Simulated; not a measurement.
# SbO2H4, a composed functional: a self-consistent calculation at fixed positions

Program: an electronic-structure code (development build), plane waves with its own PAW datasets. The system is an isolated atom, molecule or cluster in a periodic box.

## Input

Lengths are in Å, energies in eV and positions fractional. Keys for the starting density, mixing and convergence are left out.

```yaml
crystal:
  lattice:
    - [12.784222, 0.0, 0.0]
    - [0.0, 12.260099, 0.0]
    - [0.0, 0.0, 9.220739]
  atoms:
    - { symbol: Sb, position: [0.499903173, 0.50170874, 0.490952361] }
    - { symbol: O, position: [0.384882346, 0.403546421, 0.458247295] }
    - { symbol: H, position: [0.31687668, 0.423871094, 0.49099159] }
    - { symbol: H, position: [0.390784678, 0.330423253, 0.439338066] }
    - { symbol: O, position: [0.61962068, 0.593815474, 0.526650806] }
    - { symbol: H, position: [0.608085966, 0.669576747, 0.560661934] }
    - { symbol: H, position: [0.68312332, 0.574688495, 0.494922894] }
kpoints:
  mp_grid: { grid: [1, 1, 1], shift: [0.0, 0.0, 0.0] }
magnetization:
  spin_polarized: true
scf:
  occupations: { method: gaussian, width: 0.1051 }
hamiltonian:
  pseudopotentials: { kind: paw }
  xc: { exchange: r2scan, correlation: pbe }
basis:
  ecutwfc: 500
```

## Result

- Free energy: -7694.0809 eV per cell, -1099.1544 eV per atom (its zero depends on the PAW datasets)
- Energy extrapolated to zero smearing: -7694.0809 eV per cell
- Valence electrons: 31
- k-points at the start of the run: 1
- Spin: collinear
- Total spin moment of the cell: about 1.0 μB

Electrons near each atom are the smooth valence density's integral over a sphere (radii in Å: Sb 1.40, O 0.95, H 0.66). The spheres may overlap, only waves up to 11 Å⁻¹ are summed, and the values aren't ionic charges. The spin moments are the program's own, from other spheres that don't overlap.

| Atom | Electrons | Spin moment, μB |
|---|---|---|
| Sb 1 | 13.55 | 0.07 |
| O 2 | 6.20 | 0.01 |
| H 3 | 1.08 | 0.00 |
| H 4 | 1.18 | 0.00 |
| O 5 | 6.19 | 0.01 |
| H 6 | 0.97 | 0.00 |
| H 7 | 1.25 | 0.00 |

Long-wave Fourier components of the smooth valence density, as its integral over the cell times exp(-iG·r), in electrons:

| h k l | d, Å | Re | Im |
|---|---|---|---|
| 1 0 0 | 12.784 | -25.8 | 0.12 |
| 0 1 0 | 12.260 | -27.0 | 0.06 |
| 0 0 1 | 9.221 | -28.7 | -1.44 |
| 1 1 0 | 8.849 | 17.1 | -0.16 |
| 1 -1 0 | 8.849 | 28.4 | -0.12 |
| 1 0 1 | 7.479 | 21.9 | 1.05 |
| 1 0 -1 | 7.479 | 25.8 | -1.44 |
| 0 1 1 | 7.369 | 23.2 | 1.14 |
| 0 1 -1 | 7.369 | 26.9 | -1.41 |
| 2 0 0 | 6.392 | 13.8 | -0.02 |
| 1 1 1 | 6.384 | -13.0 | -0.63 |
| 1 1 -1 | 6.384 | -18.7 | 1.16 |
| 1 -1 1 | 6.384 | -26.3 | -1.22 |
| 1 -1 -1 | 6.384 | -26.6 | 1.46 |

This state isn't known to be the ground state.
